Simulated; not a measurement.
# W2Yb2, r2SCAN: a self-consistent calculation at fixed positions

Program: an electronic-structure code (development build), plane waves with its own PAW datasets. The cell is a known structure type with other elements put in, at an estimated volume. It was generated, and needn't be a real material.

## Input

Lengths are in Å, energies in eV and positions fractional. Keys for the starting density, mixing and convergence are left out.

```yaml
crystal:
  lattice:
    - [4.920758, 0.0, 0.0]
    - [0.0, 5.951173, 0.0]
    - [0.029798, 0.0, 5.173021]
  atoms:
    - { symbol: W, position: [0.0, 0.182, 0.25] }
    - { symbol: W, position: [0.0, 0.818, 0.75] }
    - { symbol: Yb, position: [0.5, 0.68, 0.25] }
    - { symbol: Yb, position: [0.5, 0.32, 0.75] }
kpoints:
  mp_grid: { grid: [4, 3, 4], shift: [0.0, 0.5, 0.0] }
magnetization:
  spin_polarized: false
scf:
  occupations: { method: fermi_dirac }
  lower_state_search: "off"
hamiltonian:
  pseudopotentials: { kind: paw }
  xc: r2scan
basis:
  ecutwfc: 500
```

## Result

- Free energy: -48395.7517 eV per cell, -12098.9379 eV per atom (its zero depends on the PAW datasets)
- Energy extrapolated to zero smearing: -48395.5547 eV per cell
- Valence electrons: 76
- k-points at the start of the run: 20
- Spin: not polarised

Electrons near each atom are the smooth valence density's integral over a sphere (radii in Å: W 1.40, Yb 1.40). The spheres may overlap, only waves up to 11 Å⁻¹ are summed, and the values aren't ionic charges.

| Atom | Electrons |
|---|---|
| W 1 | 11.75 |
| W 2 | 11.75 |
| Yb 3 | 21.85 |
| Yb 4 | 21.85 |

Long-wave Fourier components of the smooth valence density, as its integral over the cell times exp(-iG·r), in electrons:

| h k l | d, Å | Re | Im |
|---|---|---|---|
| 0 1 0 | 5.951 | -8.40 | 0.00 |
| 1 0 0 | 4.921 | -18.9 | 0.00 |
| 0 1 1 | 3.904 | 16.9 | 0.00 |
| 0 1 -1 | 3.904 | -16.9 | 0.00 |
| 1 1 0 | 3.792 | 23.3 | 0.00 |
| 1 -1 0 | 3.792 | 23.3 | 0.00 |
| 1 1 1 | 3.065 | -43.3 | 0.00 |
| 1 -1 1 | 3.065 | 43.3 | 0.00 |
| 1 1 -1 | 3.052 | 43.2 | 0.00 |
| 1 -1 -1 | 3.052 | -43.2 | 0.00 |
| 0 2 0 | 2.976 | -30.1 | 0.00 |
| 0 0 2 | 2.587 | -41.8 | 0.00 |
| 0 2 1 | 2.579 | -31.9 | 0.00 |
| 0 2 -1 | 2.579 | 31.9 | 0.00 |

This state isn't known to be the ground state.
